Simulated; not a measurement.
# Br4Be2, r2SCANh: a self-consistent calculation at fixed positions

Program: an electronic-structure code (development build), plane waves with its own PAW datasets. The cell is a known structure type with other elements put in, at an estimated volume. It was generated, and needn't be a real material.

## Input

Lengths are in Å, energies in eV and positions fractional. Keys for the starting density, mixing and convergence are left out.

```yaml
crystal:
  lattice:
    - [0.0, 0.0, 5.44671]
    - [5.507147, 0.0, 0.0]
    - [2.753574, 5.109612, -2.723355]
  atoms:
    - { symbol: Br, position: [0.11171, 0.09529, 0.22342] }
    - { symbol: Br, position: [0.88829, 0.90471, 0.77658] }
    - { symbol: Br, position: [0.38829, 0.31871, 0.77658] }
    - { symbol: Br, position: [0.61171, 0.68129, 0.22342] }
    - { symbol: Be, position: [0.25, 0.0, 0.0] }
    - { symbol: Be, position: [0.75, 0.0, 0.0] }
kpoints:
  mp_grid: { grid: [2, 2, 2], shift: [0, 0, 0] }
magnetization:
  spin_polarized: false
scf:
  occupations: { method: fermi_dirac, width: 0.0197 }
hamiltonian:
  pseudopotentials: { kind: paw }
  xc: r2scanh
basis:
  ecutwfc: 500
```

## Result

The hybrid ran on the mesh above. Its free energy and density were then corrected to a 4×4×4 mesh, by adding the change that an r2SCAN run showed between the two meshes.

- Free energy: -11363.9921 eV per cell, -1893.9987 eV per atom (its zero depends on the PAW datasets)
- Valence electrons: 32
- k-points at the start of the run: 5
- Spin: not polarised

Electrons near each atom are the smooth valence density's integral over a sphere (radii in Å: Br 1.40, Be 1.31). The spheres may overlap, only waves up to 11 Å⁻¹ are summed, and the values aren't ionic charges.

| Atom | Electrons |
|---|---|
| Br 1 | 6.26 |
| Br 2 | 6.26 |
| Br 3 | 6.26 |
| Br 4 | 6.26 |
| Be 5 | 2.56 |
| Be 6 | 2.56 |

Long-wave Fourier components of the smooth valence density, as its integral over the cell times exp(-iG·r), in electrons:

| h k l | d, Å | Re | Im |
|---|---|---|---|
| 0 0 1 | 5.110 | 5.89 | 0.00 |
| 0 1 0 | 4.848 | 6.33 | 0.00 |
| 0 1 1 | 4.848 | 6.33 | 0.00 |
| 1 1 1 | 3.086 | -11.5 | 0.00 |
| 1 1 -1 | 3.086 | 11.5 | 0.00 |
| 1 -1 0 | 3.086 | 11.5 | 0.00 |
| 1 -1 -2 | 3.086 | -11.5 | 0.00 |
| 0 1 2 | 2.897 | -0.66 | 0.00 |
| 0 1 -1 | 2.897 | -0.66 | 0.00 |
| 0 2 1 | 2.754 | -7.23 | 0.00 |
| 2 0 -1 | 2.723 | 8.84 | 0.00 |
| 0 0 2 | 2.555 | -6.77 | 0.00 |
| 0 2 0 | 2.424 | -0.61 | 0.00 |
| 0 2 2 | 2.424 | -0.61 | 0.00 |

This state isn't known to be the ground state.
